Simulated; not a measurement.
# RuSr2H6, a composed functional: a self-consistent calculation at fixed positions

Program: an electronic-structure code (development build), plane waves with its own PAW datasets. The cell is a known structure type with other elements put in, then strained and with its atoms displaced. It was generated, and needn't be a real material.

## Input

Lengths are in Å, energies in eV and positions fractional. Keys for the starting density, mixing and convergence are left out.

```yaml
crystal:
  lattice:
    - [0.048071, 3.744382, 3.9239]
    - [3.904573, 0.051646, 3.920326]
    - [3.862209, 3.698445, 0.094009]
  atoms:
    - { symbol: Ru, position: [0.998494, 0.001071, 0.996816] }
    - { symbol: Sr, position: [0.255368, 0.242743, 0.255909] }
    - { symbol: Sr, position: [0.74265, 0.765968, 0.746962] }
    - { symbol: H, position: [0.768317, 0.223431, 0.223301] }
    - { symbol: H, position: [0.226937, 0.779096, 0.221828] }
    - { symbol: H, position: [0.222878, 0.767246, 0.78493] }
    - { symbol: H, position: [0.780912, 0.236785, 0.777363] }
    - { symbol: H, position: [0.230541, 0.220602, 0.781116] }
    - { symbol: H, position: [0.768318, 0.786729, 0.226362] }
kpoints:
  mp_grid: { grid: [4, 4, 4], shift: [0.5, 0.5, 0.5] }
magnetization:
  spin_polarized: false
scf:
  occupations: { method: cold, width: 0.1761 }
  lower_state_search: "off"
hamiltonian:
  pseudopotentials: { kind: paw }
  xc: { exchange: rpw86, correlation: lyp }
basis:
  ecutwfc: 420
```

## Result

- Free energy: -13182.5584 eV per cell, -1464.7287 eV per atom (its zero depends on the PAW datasets)
- Energy extrapolated to zero smearing: -13182.5584 eV per cell
- Valence electrons: 42
- k-points at the start of the run: 32
- Spin: not polarised

Electrons near each atom are the smooth valence density's integral over a sphere (radii in Å: Ru 1.40, Sr 1.40, H 0.66). The spheres may overlap, only waves up to 11 Å⁻¹ are summed, and the values aren't ionic charges.

| Atom | Electrons |
|---|---|
| Ru 1 | 15.68 |
| Sr 2 | 8.03 |
| Sr 3 | 8.03 |
| H 4 | 0.72 |
| H 5 | 0.73 |
| H 6 | 0.72 |
| H 7 | 0.76 |
| H 8 | 0.72 |
| H 9 | 0.72 |

Long-wave Fourier components of the smooth valence density, as its integral over the cell times exp(-iG·r), in electrons:

| h k l | d, Å | Re | Im |
|---|---|---|---|
| 1 1 1 | 4.470 | 13.6 | 0.27 |
| 1 0 0 | 4.399 | 12.8 | 0.11 |
| 0 1 0 | 4.388 | 14.4 | -0.12 |
| 0 0 1 | 4.327 | 13.0 | 0.24 |
| 1 1 0 | 3.873 | 1.65 | 0.30 |
| 0 1 1 | 3.859 | 1.66 | 0.43 |
| 1 0 1 | 3.695 | 1.69 | 0.39 |
| 1 2 1 | 2.766 | 16.0 | -0.49 |
| 2 1 1 | 2.708 | 15.6 | 0.35 |
| 1 0 -1 | 2.702 | 15.5 | -0.11 |
| 1 1 2 | 2.670 | 15.3 | 0.05 |
| 1 -1 0 | 2.667 | 15.2 | 0.42 |
| 0 1 -1 | 2.640 | 15.0 | -0.23 |
| 2 2 1 | 2.357 | 7.45 | 0.19 |

This state isn't known to be the ground state.
